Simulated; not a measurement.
# Ni4S4O12, PBE: a self-consistent calculation at fixed positions

Program: an electronic-structure code (development build), plane waves with its own PAW datasets. The cell is a known structure type with other elements put in, at an estimated volume. It was generated, and needn't be a real material.

## Input

Lengths are in Å, energies in eV and positions fractional. Keys for the starting density, mixing and convergence are left out.

```yaml
crystal:
  lattice:
    - [0.0, 8.57158248, 0.0]
    - [4.9488063, 0.0, 0.0]
    - [-2.47440315, 1.42859313, 5.14442345]
  atoms:
    - { symbol: Ni, position: [0.0, 0.0, 0.0], spin: 2.0 }
    - { symbol: Ni, position: [0.5, 0.5, 0.0], spin: 2.0 }
    - { symbol: Ni, position: [0.25, 0.25, 0.5], spin: -2.0 }
    - { symbol: Ni, position: [0.75, 0.75, 0.5], spin: -2.0 }
    - { symbol: S, position: [0.375, 0.875, 0.75], spin: 0.0 }
    - { symbol: S, position: [0.875, 0.375, 0.75], spin: 0.0 }
    - { symbol: S, position: [0.125, 0.625, 0.25], spin: 0.0 }
    - { symbol: S, position: [0.625, 0.125, 0.25], spin: 0.0 }
    - { symbol: O, position: [0.375, 0.1529, 0.75], spin: 0.0 }
    - { symbol: O, position: [0.875, 0.6529, 0.75], spin: 0.0 }
    - { symbol: O, position: [0.01395, 0.23605, 0.75], spin: 0.0 }
    - { symbol: O, position: [0.51395, 0.73605, 0.75], spin: 0.0 }
    - { symbol: O, position: [0.23605, 0.73605, 0.75], spin: 0.0 }
    - { symbol: O, position: [0.73605, 0.23605, 0.75], spin: 0.0 }
    - { symbol: O, position: [0.125, 0.3471, 0.25], spin: 0.0 }
    - { symbol: O, position: [0.625, 0.8471, 0.25], spin: 0.0 }
    - { symbol: O, position: [0.48605, 0.26395, 0.25], spin: 0.0 }
    - { symbol: O, position: [0.98605, 0.76395, 0.25], spin: 0.0 }
    - { symbol: O, position: [0.26395, 0.76395, 0.25], spin: 0.0 }
    - { symbol: O, position: [0.76395, 0.26395, 0.25], spin: 0.0 }
kpoints:
  mp_grid: { grid: [2, 4, 4], shift: [0.5, 0.0, 0.0] }
magnetization:
  spin_polarized: true
scf:
  occupations: { method: fermi_dirac, width: 0.0107 }
hamiltonian:
  pseudopotentials: { kind: paw }
  xc: pbe
basis:
  ecutwfc: 420
```

## Result

- Free energy: -33745.5184 eV per cell, -1687.2759 eV per atom (its zero depends on the PAW datasets)
- Energy extrapolated to zero smearing: -33745.5146 eV per cell
- Valence electrons: 168
- k-points at the start of the run: 16
- Spin: collinear
- Total spin moment of the cell: about 0.0 μB

Electrons near each atom are the smooth valence density's integral over a sphere (radii in Å: Ni 1.38, S 1.32, O 0.95). The spheres may overlap, only waves up to 11 Å⁻¹ are summed, and the values aren't ionic charges. The spin moments are the program's own, from other spheres that don't overlap.

| Atom | Electrons | Spin moment, μB |
|---|---|---|
| Ni 1 | 17.27 | 0.85 |
| Ni 2 | 17.27 | 0.85 |
| Ni 3 | 17.27 | -0.85 |
| Ni 4 | 17.27 | -0.85 |
| S 5 | 10.56 | 0.00 |
| S 6 | 10.56 | 0.00 |
| S 7 | 10.56 | 0.00 |
| S 8 | 10.56 | 0.00 |
| O 9 | 6.06 | 0.00 |
| O 10 | 6.06 | 0.00 |
| O 11 | 6.06 | 0.00 |
| O 12 | 6.06 | 0.00 |
| O 13 | 6.06 | 0.00 |
| O 14 | 6.06 | 0.00 |
| O 15 | 6.06 | 0.00 |
| O 16 | 6.06 | 0.00 |
| O 17 | 6.06 | 0.00 |
| O 18 | 6.06 | 0.00 |
| O 19 | 6.06 | 0.00 |
| O 20 | 6.06 | 0.00 |

Long-wave Fourier components of the smooth valence density, as its integral over the cell times exp(-iG·r), in electrons:

| h k l | d, Å | Re | Im |
|---|---|---|---|
| 1 1 -1 | 3.747 | 33.6 | 0.00 |
| 1 -1 0 | 3.747 | 33.6 | 0.00 |
| 2 0 1 | 3.747 | 33.7 | 0.00 |
| 2 0 -1 | 2.868 | 73.2 | 0.00 |
| 1 1 1 | 2.868 | 73.2 | 0.00 |
| 1 -1 2 | 2.868 | 73.2 | 0.00 |
| 0 0 2 | 2.572 | -3.87 | 0.00 |
| 0 2 -1 | 2.474 | 36.1 | 0.00 |
| 3 1 0 | 2.474 | 36.1 | 0.00 |
| 3 -1 1 | 2.474 | 36.1 | 0.00 |
| 3 1 -1 | 2.230 | -32.0 | 0.00 |
| 3 -1 0 | 2.230 | 32.0 | 0.00 |
| 0 2 0 | 2.230 | -32.0 | 0.00 |
| 0 2 -2 | 2.230 | 32.0 | 0.00 |

This state isn't known to be the ground state.
